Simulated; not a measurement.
# K4O6Te2, PBE: a self-consistent calculation at fixed positions

Program: an electronic-structure code (development build), plane waves with its own PAW datasets. The cell is disordered. It was generated, and needn't be a real material.

## Input

Lengths are in Å, energies in eV and positions fractional. Keys for the starting density, mixing and convergence are left out.

```yaml
crystal:
  lattice:
    - [6.790114, -0.347342, 0.213494]
    - [0.98263, 5.648518, -0.51482]
    - [0.564009, -0.274599, 7.036083]
  atoms:
    - { symbol: K, position: [0.774384, 0.866845, 0.84051] }
    - { symbol: O, position: [0.096575, 0.133523, 0.279864] }
    - { symbol: O, position: [0.337236, 0.087717, 0.051536] }
    - { symbol: O, position: [0.787515, 0.324272, 0.989143] }
    - { symbol: O, position: [0.041083, 0.436102, 0.204761] }
    - { symbol: O, position: [0.989803, 0.943561, 0.486014] }
    - { symbol: O, position: [0.675602, 0.81606, 0.470959] }
    - { symbol: K, position: [0.668623, 0.365411, 0.620935] }
    - { symbol: K, position: [0.434439, 0.516752, 0.208547] }
    - { symbol: Te, position: [0.777591, 0.0557, 0.245317] }
    - { symbol: Te, position: [0.376469, 0.042754, 0.42764] }
    - { symbol: K, position: [0.156404, 0.370881, 0.81001] }
kpoints:
  mp_grid: { grid: [3, 3, 3], shift: [0.0, 0.0, 0.5] }
magnetization:
  spin_polarized: false
scf:
  occupations: { method: fermi_dirac }
  lower_state_search: "off"
hamiltonian:
  pseudopotentials: { kind: paw }
  xc: pbe
basis:
  ecutwfc: 420
```

## Result

- Free energy: -23502.1995 eV per cell, -1958.5166 eV per atom (its zero depends on the PAW datasets)
- Energy extrapolated to zero smearing: -23502.0383 eV per cell
- Valence electrons: 104
- k-points at the start of the run: 14
- Spin: not polarised

Electrons near each atom are the smooth valence density's integral over a sphere (radii in Å: K 1.40, O 0.95, Te 1.40). The spheres may overlap, only waves up to 11 Å⁻¹ are summed, and the values aren't ionic charges.

| Atom | Electrons |
|---|---|
| K 1 | 7.89 |
| O 2 | 5.33 |
| O 3 | 5.32 |
| O 4 | 5.41 |
| O 5 | 5.27 |
| O 6 | 5.35 |
| O 7 | 5.45 |
| K 8 | 7.89 |
| K 9 | 7.88 |
| Te 10 | 13.90 |
| Te 11 | 13.97 |
| K 12 | 7.85 |

Long-wave Fourier components of the smooth valence density, as the integral over the cell of the density times exp(-iG·r), in electrons:

| h k l | d, Å | Re | Im |
|---|---|---|---|
| 0 0 1 | 6.960 | -8.39 | -23.0 |
| 1 0 0 | 6.700 | -1.32 | 10.4 |
| 0 1 0 | 5.669 | 21.5 | -20.0 |
| 1 0 1 | 5.169 | 3.37 | 2.68 |
| 0 1 -1 | 4.702 | -9.10 | 8.14 |
| 1 1 0 | 4.640 | -8.41 | 1.58 |
| 1 0 -1 | 4.545 | 10.8 | -0.88 |
| 0 1 1 | 4.143 | -20.7 | -20.5 |
| 1 -1 0 | 4.071 | 6.07 | 8.30 |
| 1 1 -1 | 3.891 | 1.06 | 8.10 |
| 1 1 1 | 3.832 | -0.42 | -2.39 |
| 1 -1 1 | 3.808 | 4.24 | 11.5 |
| 0 0 2 | 3.480 | -5.23 | 7.58 |
| 2 0 0 | 3.350 | -14.9 | 6.15 |

This state isn't known to be the ground state.
